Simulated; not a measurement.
# RhAgF3, r2SCAN with spin-orbit coupling: a self-consistent calculation at fixed positions

Program: an electronic-structure code (development build), plane waves with its own PAW datasets. The cell is a known structure type with other elements put in, at an estimated volume. It was generated, and needn't be a real material.

## Input

Lengths are in Å, energies in eV and positions fractional. Keys for the starting density, mixing and convergence are left out.

```yaml
crystal:
  lattice:
    - [3.820469, 0.0, 0.0]
    - [0.0, 3.820469, 0.0]
    - [0.0, 0.0, 3.820469]
  atoms:
    - { symbol: Rh, position: [0.5, 0.5, 0.5], spin: 1, spin_axis: [0.0, 0.0, 1.0] }
    - { symbol: Ag, position: [0.0, 0.0, 0.0] }
    - { symbol: F, position: [0.5, 0.5, 0.0] }
    - { symbol: F, position: [0.0, 0.5, 0.5] }
    - { symbol: F, position: [0.5, 0.0, 0.5] }
kpoints:
  mp_grid: { grid: [5, 5, 5], shift: [0.5, 0.5, 0.5] }
magnetization:
  noncollinear: true
  spin_orbit: true
scf:
  occupations: { method: fermi_dirac, width: 0.052 }
hamiltonian:
  pseudopotentials: { kind: paw_fr }
  xc: r2scan
basis:
  ecutwfc: 500
```

## Result

- Free energy: -16429.4704 eV per cell, -3285.8941 eV per atom (its zero depends on the PAW datasets)
- Energy extrapolated to zero smearing: -16429.4642 eV per cell
- Valence electrons: 57
- k-points at the start of the run: 18
- Spin: spinor wavefunctions, with every site's spin moment under 0.01 μB

Electrons near each atom are the smooth valence density's integral over a sphere (radii in Å: Rh 1.40, Ag 1.40, F 0.96). The spheres may overlap, only waves up to 11 Å⁻¹ are summed, and the values aren't ionic charges.

| Atom | Electrons |
|---|---|
| Rh 1 | 17.41 |
| Ag 2 | 17.81 |
| F 3 | 6.86 |
| F 4 | 6.86 |
| F 5 | 6.86 |

Long-wave Fourier components of the smooth valence density, as its integral over the cell times exp(-iG·r), in electrons:

| h k l | d, Å | Re | Im |
|---|---|---|---|
| 0 0 1 | 3.821 | -3.94 | 0.00 |
| 0 1 0 | 3.821 | -3.94 | 0.00 |
| 1 0 0 | 3.821 | -3.94 | 0.00 |
| 0 1 1 | 2.701 | 16.3 | 0.00 |
| 0 1 -1 | 2.701 | 16.3 | 0.00 |
| 1 0 1 | 2.701 | 16.3 | 0.00 |
| 1 0 -1 | 2.701 | 16.3 | 0.00 |
| 1 1 0 | 2.701 | 16.3 | 0.00 |
| 1 -1 0 | 2.701 | 16.3 | 0.00 |
| 1 1 1 | 2.206 | 15.0 | 0.00 |
| 1 1 -1 | 2.206 | 15.0 | 0.00 |
| 1 -1 1 | 2.206 | 15.0 | 0.00 |
| 1 -1 -1 | 2.206 | 15.0 | 0.00 |
| 0 0 2 | 1.910 | 25.6 | 0.00 |

A later search on this cell and these settings reached a state 4.1 meV per atom lower, so the state above isn't the ground state.
